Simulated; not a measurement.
# Ag2Be4, a composed functional: a self-consistent calculation at fixed positions

Program: an electronic-structure code (development build), plane waves with its own PAW datasets. The cell is strained, with displaced atoms. It was generated, and needn't be a real material.

## Input

Lengths are in Å, energies in eV and positions fractional. Keys for the starting density, mixing and convergence are left out.

```yaml
crystal:
  lattice:
    - [-0.00596, 3.212187, 3.195336]
    - [3.105754, 0.096282, 3.093094]
    - [3.254416, 3.258607, -0.05238]
  atoms:
    - { symbol: Ag, position: [0.049981, 0.963603, 0.98416] }
    - { symbol: Ag, position: [0.235092, 0.297641, 0.216913] }
    - { symbol: Be, position: [0.636705, 0.630398, 0.626655] }
    - { symbol: Be, position: [0.119343, 0.586981, 0.635547] }
    - { symbol: Be, position: [0.641759, 0.625262, 0.090701] }
    - { symbol: Be, position: [0.676929, 0.03225, 0.666503] }
kpoints:
  mp_grid: { grid: [3, 3, 3], shift: [0, 0, 0] }
magnetization:
  spin_polarized: false
scf:
  occupations: { method: fermi_dirac }
hamiltonian:
  pseudopotentials: { kind: paw }
  xc: { exchange: pbesol, correlation: pbesol, exx: { coeff: 0.264 } }
basis:
  ecutwfc: 420
```

## Result

The hybrid ran on the mesh above. Its free energy and density were then corrected to a 5×5×5 mesh, by adding the change that a PBEsol run showed between the two meshes.

- Free energy: -15454.2817 eV per cell, -2575.7136 eV per atom (its zero depends on the PAW datasets)
- Valence electrons: 46
- k-points at the start of the run: 14
- Spin: not polarised

Electrons near each atom are the smooth valence density's integral over a sphere (radii in Å: Ag 1.40, Be 1.31). The spheres may overlap, only waves up to 11 Å⁻¹ are summed, and the values aren't ionic charges.

| Atom | Electrons |
|---|---|
| Ag 1 | 18.51 |
| Ag 2 | 18.46 |
| Be 3 | 2.18 |
| Be 4 | 2.23 |
| Be 5 | 2.24 |
| Be 6 | 2.30 |

Long-wave Fourier components of the smooth valence density, as its integral over the cell times exp(-iG·r), in electrons:

| h k l | d, Å | Re | Im |
|---|---|---|---|
| 0 0 1 | 3.766 | 16.5 | -11.0 |
| 1 0 0 | 3.694 | 14.1 | -17.1 |
| 1 1 1 | 3.684 | 13.3 | 12.9 |
| 0 1 0 | 3.538 | 8.47 | -8.65 |
| 1 0 1 | 3.184 | -0.31 | -6.61 |
| 0 1 1 | 3.178 | -1.02 | 5.43 |
| 1 1 0 | 3.167 | -0.39 | 1.55 |
| 1 1 2 | 2.302 | 19.6 | 3.13 |
| 1 0 -1 | 2.301 | 19.0 | -5.10 |
| 2 1 1 | 2.265 | 19.1 | -2.01 |
| 0 1 -1 | 2.227 | 18.0 | -3.44 |
| 1 -1 0 | 2.200 | 16.9 | -1.14 |
| 1 2 1 | 2.190 | 18.2 | -0.50 |
| 0 1 2 | 1.964 | 6.41 | 11.4 |

This state isn't known to be the ground state.
